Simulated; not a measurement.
# Cs2HgNbF6, PBE: a self-consistent calculation at fixed positions

Program: an electronic-structure code (development build), plane waves with its own PAW datasets. The cell is a known structure type with other elements put in, then strained and with its atoms displaced. It was generated, and needn't be a real material.

## Input

Lengths are in Å, energies in eV and positions fractional. Keys for the starting density, mixing and convergence are left out.

```yaml
crystal:
  lattice:
    - [-0.000928, 4.459433, 4.418507]
    - [4.354143, 0.006517, 4.411062]
    - [4.363332, 4.461178, -0.002673]
  atoms:
    - { symbol: Cs, position: [0.25902, 0.258688, 0.223268] }
    - { symbol: Cs, position: [0.782307, 0.744368, 0.746779] }
    - { symbol: Hg, position: [0.933862, 0.006445, 0.041834] }
    - { symbol: Nb, position: [0.469248, 0.521274, 0.487965] }
    - { symbol: F, position: [0.805983, 0.191708, 0.243949] }
    - { symbol: F, position: [0.2102, 0.781759, 0.225624] }
    - { symbol: F, position: [0.212161, 0.79507, 0.753483] }
    - { symbol: F, position: [0.795923, 0.214813, 0.783506] }
    - { symbol: F, position: [0.225294, 0.261343, 0.758134] }
    - { symbol: F, position: [0.780299, 0.721808, 0.257021] }
kpoints:
  mp_grid: { grid: [4, 4, 4], shift: [0.0, 0.5, 0.5] }
magnetization:
  spin_polarized: false
scf:
  occupations: { method: fermi_dirac }
  lower_state_search: "off"
hamiltonian:
  pseudopotentials: { kind: paw }
  xc: pbe
basis:
  ecutwfc: 420
```

## Result

- Free energy: -34553.8456 eV per cell, -3455.3846 eV per atom (its zero depends on the PAW datasets)
- Energy extrapolated to zero smearing: -34553.6497 eV per cell
- Valence electrons: 93
- k-points at the start of the run: 32
- Spin: not polarised

Electrons near each atom are the smooth valence density's integral over a sphere (radii in Å: Cs 1.40, Hg 1.40, Nb 1.40, F 0.96). The spheres may overlap, only waves up to 11 Å⁻¹ are summed, and the values aren't ionic charges.

| Atom | Electrons |
|---|---|
| Cs 1 | 6.72 |
| Cs 2 | 6.73 |
| Hg 3 | 19.96 |
| Nb 4 | 11.06 |
| F 5 | 6.93 |
| F 6 | 6.73 |
| F 7 | 6.69 |
| F 8 | 6.85 |
| F 9 | 6.69 |
| F 10 | 6.77 |

Long-wave Fourier components of the smooth valence density, as its integral over the cell times exp(-iG·r), in electrons:

| h k l | d, Å | Re | Im |
|---|---|---|---|
| 0 0 1 | 5.098 | 9.74 | -4.95 |
| 1 0 0 | 5.095 | 15.7 | 4.23 |
| 1 1 1 | 5.093 | 9.87 | 0.43 |
| 0 1 0 | 5.084 | 11.4 | 0.81 |
| 1 0 1 | 4.457 | 27.4 | 4.40 |
| 1 1 0 | 4.416 | 26.2 | 6.98 |
| 0 1 1 | 4.359 | 27.1 | -6.77 |
| 2 1 1 | 3.139 | 14.4 | 7.89 |
| 0 1 -1 | 3.135 | 15.2 | -0.49 |
| 1 1 2 | 3.119 | 15.8 | -0.12 |
| 1 -1 0 | 3.114 | 16.3 | 7.63 |
| 1 0 -1 | 3.106 | 12.7 | 7.90 |
| 1 2 1 | 3.099 | 15.9 | -0.50 |
| 2 1 2 | 2.682 | 0.12 | 1.04 |

This state isn't known to be the ground state.
